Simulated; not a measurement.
# Bi4La2Au2, a composed functional: a self-consistent calculation at fixed positions

Program: an electronic-structure code (development build), plane waves with its own PAW datasets. The cell is strained, with displaced atoms. It was generated, and needn't be a real material.

## Input

Lengths are in Å, energies in eV and positions fractional. Keys for the starting density, mixing and convergence are left out.

```yaml
crystal:
  lattice:
    - [4.527232, -0.037489, -0.005765]
    - [-0.037489, 4.557044, 0.001379]
    - [-0.012391, 0.002963, 9.78964]
  atoms:
    - { symbol: Bi, position: [0.243314, 0.25003, 0.81524] }
    - { symbol: Bi, position: [0.755031, 0.739864, 0.181086] }
    - { symbol: La, position: [0.757882, 0.756559, 0.764251] }
    - { symbol: La, position: [0.255109, 0.261784, 0.233902] }
    - { symbol: Bi, position: [0.75251, 0.248681, 0.503111] }
    - { symbol: Bi, position: [0.237095, 0.7445, 0.501708] }
    - { symbol: Au, position: [0.736859, 0.238441, 0.999355] }
    - { symbol: Au, position: [0.270169, 0.748507, 0.001547] }
kpoints:
  mp_grid: { grid: [4, 4, 2], shift: [0.5, 0.0, 0.5] }
magnetization:
  spin_polarized: false
scf:
  occupations: { method: fermi_dirac, width: 0.0457 }
  lower_state_search: "off"
hamiltonian:
  pseudopotentials: { kind: paw }
  xc: { exchange: { rpw86: 0.21, rpbe: 0.79 }, correlation: pbesol }
basis:
  ecutwfc: 420
```

## Result

- Free energy: -88724.3194 eV per cell, -11090.5399 eV per atom (its zero depends on the PAW datasets)
- Energy extrapolated to zero smearing: -88724.3108 eV per cell
- Valence electrons: 120
- k-points at the start of the run: 16
- Spin: not polarised

Electrons near each atom are the smooth valence density's integral over a sphere (radii in Å: Bi 1.40, La 1.40, Au 1.40). The spheres may overlap, only waves up to 11 Å⁻¹ are summed, and the values aren't ionic charges.

| Atom | Electrons |
|---|---|
| Bi 1 | 13.03 |
| Bi 2 | 13.04 |
| La 3 | 8.31 |
| La 4 | 8.30 |
| Bi 5 | 12.94 |
| Bi 6 | 12.93 |
| Au 7 | 17.98 |
| Au 8 | 17.98 |

Long-wave Fourier components of the smooth valence density, as its integral over the cell times exp(-iG·r), in electrons:

| h k l | d, Å | Re | Im |
|---|---|---|---|
| 0 0 1 | 9.790 | 21.5 | 0.47 |
| 0 0 2 | 4.895 | 24.8 | -1.39 |
| 0 1 0 | 4.557 | -0.26 | 0.03 |
| 1 0 0 | 4.527 | -1.17 | 0.11 |
| 0 1 1 | 4.132 | 7.92 | 1.50 |
| 0 1 -1 | 4.130 | -6.14 | -1.16 |
| 1 0 -1 | 4.113 | -10.2 | -0.46 |
| 1 0 1 | 4.105 | 2.74 | 0.81 |
| 0 1 2 | 3.336 | 12.6 | 0.86 |
| 0 1 -2 | 3.334 | -10.4 | -0.24 |
| 1 0 -2 | 3.328 | -13.4 | 0.24 |
| 1 0 2 | 3.319 | 8.73 | 0.49 |
| 0 0 3 | 3.263 | -11.0 | -0.06 |
| 1 -1 0 | 3.238 | -16.0 | 1.09 |

This state isn't known to be the ground state.
